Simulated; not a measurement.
# PdIH, r2SCAN: a self-consistent calculation at fixed positions

Program: an electronic-structure code (development build), plane waves with its own PAW datasets. The system is an isolated atom, molecule or cluster in a periodic box.

## Input

Lengths are in Å, energies in eV and positions fractional. Keys for the starting density, mixing and convergence are left out.

```yaml
crystal:
  lattice:
    - [11.820544, 0.0, 0.0]
    - [0.0, 11.820544, 0.0]
    - [0.0, 0.0, 11.820544]
  atoms:
    - { symbol: Pd, position: [0.5, 0.5, 0.5] }
    - { symbol: I, position: [0.695124181, 0.5, 0.6353636] }
    - { symbol: H, position: [0.377355006, 0.5, 0.585082575] }
kpoints:
  mp_grid: { grid: [1, 1, 1], shift: [0.0, 0.0, 0.0] }
magnetization:
  spin_polarized: false
scf:
  occupations: { method: fermi_dirac }
  lower_state_search: "off"
hamiltonian:
  pseudopotentials: { kind: paw }
  xc: r2scan
basis:
  ecutwfc: 500
```

## Result

- Free energy: -14526.4114 eV per cell, -4842.1371 eV per atom (its zero depends on the PAW datasets)
- Energy extrapolated to zero smearing: -14526.3914 eV per cell
- Valence electrons: 36
- k-points at the start of the run: 1
- Spin: not polarised

Electrons near each atom are the smooth valence density's integral over a sphere (radii in Å: Pd 1.40, I 1.40, H 0.66). The spheres may overlap, only waves up to 11 Å⁻¹ are summed, and the values aren't ionic charges.

| Atom | Electrons |
|---|---|
| Pd 1 | 16.95 |
| I 2 | 14.99 |
| H 3 | 0.54 |

Long-wave Fourier components of the smooth valence density, as its integral over the cell times exp(-iG·r), in electrons:

| h k l | d, Å | Re | Im |
|---|---|---|---|
| 0 0 1 | 11.820 | -29.0 | 13.0 |
| 0 1 0 | 11.820 | -34.7 | 0.00 |
| 1 0 0 | 11.820 | -23.6 | 14.9 |
| 0 1 1 | 8.358 | 28.0 | -12.5 |
| 0 1 -1 | 8.358 | 28.0 | 12.5 |
| 1 0 1 | 8.358 | 10.0 | -13.8 |
| 1 0 -1 | 8.358 | 31.7 | -4.77 |
| 1 1 0 | 8.358 | 22.8 | -14.3 |
| 1 -1 0 | 8.358 | 22.8 | -14.3 |
| 1 1 1 | 6.825 | -9.81 | 13.3 |
| 1 1 -1 | 6.825 | -30.6 | 4.58 |
| 1 -1 1 | 6.825 | -9.81 | 13.3 |
| 1 -1 -1 | 6.825 | -30.6 | 4.58 |
| 0 0 2 | 5.910 | 14.4 | -15.5 |

This state isn't known to be the ground state.
